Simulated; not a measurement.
# Tl2Se3B, r2SCAN: a self-consistent calculation at fixed positions

Program: an electronic-structure code (development build), plane waves with its own PAW datasets. The cell is a crystal's, with a point defect. It was generated, and needn't be a real material.

## Input

Lengths are in Å, energies in eV and positions fractional. Keys for the starting density, mixing and convergence are left out.

```yaml
crystal:
  lattice:
    - [4.815821, 2.721067, 2.110827]
    - [-4.761419, 2.611625, 2.129162]
    - [-0.067579, -5.598906, 2.440748]
  atoms:
    - { symbol: Tl, position: [0.194276, 0.199462, 0.59322] }
    - { symbol: Tl, position: [0.213191, 0.588801, 0.198317] }
    - { symbol: Se, position: [0.672981, 0.661097, 0.047075] }
    - { symbol: Se, position: [0.028968, 0.654671, 0.668019] }
    - { symbol: Se, position: [0.648722, 0.048446, 0.671508] }
    - { symbol: B, position: [0.725472, 0.729288, 0.754393] }
kpoints:
  mp_grid: { grid: [4, 4, 4], shift: [0.0, 0.5, 0.0] }
magnetization:
  spin_polarized: false
scf:
  occupations: { method: fermi_dirac, width: 0.0384 }
  lower_state_search: "off"
hamiltonian:
  pseudopotentials: { kind: paw }
  xc: r2scan
total_charge: -1
basis:
  ecutwfc: 500
```

## Result

- Free energy: -39502.4235 eV per cell, -6583.7372 eV per atom (its zero depends on the PAW datasets)
- Energy extrapolated to zero smearing: -39502.4234 eV per cell
- Valence electrons: 78
- k-points at the start of the run: 32
- Spin: not polarised

Electrons near each atom are the smooth valence density's integral over a sphere (radii in Å: Tl 1.40, Se 1.40, B 1.15). The spheres may overlap, only waves up to 11 Å⁻¹ are summed, and the values aren't ionic charges.

| Atom | Electrons |
|---|---|
| Tl 1 | 11.25 |
| Tl 2 | 11.23 |
| Se 3 | 15.16 |
| Se 4 | 15.06 |
| Se 5 | 15.05 |
| B 6 | 2.57 |

Long-wave Fourier components of the smooth valence density, as its integral over the cell times exp(-iG·r), in electrons:

| h k l | d, Å | Re | Im |
|---|---|---|---|
| 0 0 1 | 5.394 | -5.38 | 18.7 |
| 1 0 0 | 5.109 | 4.45 | 3.82 |
| 0 1 0 | 5.081 | -7.58 | 16.9 |
| 1 0 -1 | 4.814 | -1.00 | 6.52 |
| 1 -1 0 | 4.788 | -2.20 | 4.68 |
| 0 1 -1 | 4.721 | -19.6 | 0.71 |
| 1 -1 -1 | 3.611 | 5.46 | 9.58 |
| 1 -1 1 | 3.551 | 17.9 | -6.40 |
| 1 1 -1 | 3.389 | 16.4 | -0.98 |
| 0 1 1 | 3.142 | -7.86 | 25.8 |
| 1 0 1 | 3.128 | -16.3 | 14.5 |
| 1 1 0 | 3.009 | -18.0 | 12.8 |
| 1 0 -2 | 2.927 | -7.20 | 9.82 |
| 0 1 -2 | 2.890 | -7.84 | -2.95 |

This state isn't known to be the ground state.
